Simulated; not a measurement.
# Zn8Br4N4, a composed functional: a self-consistent calculation at fixed positions

Program: an electronic-structure code (development build), plane waves with its own PAW datasets. The cell is a known structure type with other elements put in, then strained and with its atoms displaced. It was generated, and needn't be a real material.

## Input

Lengths are in Å, energies in eV and positions fractional. Keys for the starting density, mixing and convergence are left out.

```yaml
crystal:
  lattice:
    - [6.481207, 0.022806, -0.027708]
    - [0.027477, 7.777708, -0.03973]
    - [-0.026819, -0.031917, 6.252772]
  atoms:
    - { symbol: Zn, position: [0.418579, 0.382803, 0.695035] }
    - { symbol: Zn, position: [0.637101, 0.661273, 0.13121] }
    - { symbol: Zn, position: [0.140648, 0.799167, 0.15293] }
    - { symbol: Zn, position: [0.875431, 0.163134, 0.666883] }
    - { symbol: Zn, position: [0.027278, 0.442244, 0.334909] }
    - { symbol: Zn, position: [0.992827, 0.542191, 0.807585] }
    - { symbol: Zn, position: [0.480164, 0.948863, 0.825395] }
    - { symbol: Zn, position: [0.511315, 0.064457, 0.342286] }
    - { symbol: Br, position: [0.603997, 0.622228, 0.657234] }
    - { symbol: Br, position: [0.414063, 0.38641, 0.134709] }
    - { symbol: Br, position: [0.935946, 0.130952, 0.094081] }
    - { symbol: Br, position: [0.083777, 0.894484, 0.626029] }
    - { symbol: "N", position: [0.083242, 0.397237, 0.61727] }
    - { symbol: "N", position: [0.918152, 0.640697, 0.099057] }
    - { symbol: "N", position: [0.45986, 0.889801, 0.159614] }
    - { symbol: "N", position: [0.595199, 0.139644, 0.608656] }
kpoints:
  mp_grid: { grid: [3, 3, 3], shift: [0.5, 0.5, 0.5] }
magnetization:
  spin_polarized: false
scf:
  occupations: { method: fermi_dirac, width: 0.0265 }
  lower_state_search: "off"
hamiltonian:
  pseudopotentials: { kind: paw }
  xc: { exchange: { pbe: 0.8, slater: 0.2 }, correlation: vwn5 }
basis:
  ecutwfc: 420
```

## Result

- Free energy: -39393.7859 eV per cell, -2462.1116 eV per atom (its zero depends on the PAW datasets)
- Energy extrapolated to zero smearing: -39393.7859 eV per cell
- Valence electrons: 144
- k-points at the start of the run: 14
- Spin: not polarised

Electrons near each atom are the smooth valence density's integral over a sphere (radii in Å: Zn 1.40, Br 1.40, N 1.02). The spheres may overlap, only waves up to 11 Å⁻¹ are summed, and the values aren't ionic charges.

| Atom | Electrons |
|---|---|
| Zn 1 | 11.23 |
| Zn 2 | 11.51 |
| Zn 3 | 11.23 |
| Zn 4 | 11.45 |
| Zn 5 | 11.40 |
| Zn 6 | 11.85 |
| Zn 7 | 11.06 |
| Zn 8 | 11.89 |
| Br 9 | 6.21 |
| Br 10 | 6.12 |
| Br 11 | 6.10 |
| Br 12 | 6.11 |
| N 13 | 4.95 |
| N 14 | 4.86 |
| N 15 | 4.80 |
| N 16 | 4.87 |

Long-wave Fourier components of the smooth valence density, as its integral over the cell times exp(-iG·r), in electrons:

| h k l | d, Å | Re | Im |
|---|---|---|---|
| 0 1 0 | 7.777 | -5.41 | 0.81 |
| 1 0 0 | 6.481 | -1.39 | 1.60 |
| 0 0 1 | 6.252 | 2.43 | 4.88 |
| 1 1 0 | 4.996 | -18.4 | 2.17 |
| 1 -1 0 | 4.962 | -23.4 | 1.55 |
| 0 1 -1 | 4.897 | -17.1 | 26.6 |
| 0 1 1 | 4.849 | 13.5 | 21.7 |
| 1 0 -1 | 4.519 | 2.72 | -0.03 |
| 1 0 1 | 4.481 | -4.56 | -0.17 |
| 1 1 -1 | 3.928 | 5.01 | -15.1 |
| 0 2 0 | 3.889 | 15.8 | -1.91 |
| 1 -1 -1 | 3.887 | 12.7 | -9.98 |
| 1 -1 1 | 3.887 | -2.25 | -4.83 |
| 1 1 1 | 3.878 | -6.27 | -2.91 |

This state isn't known to be the ground state.
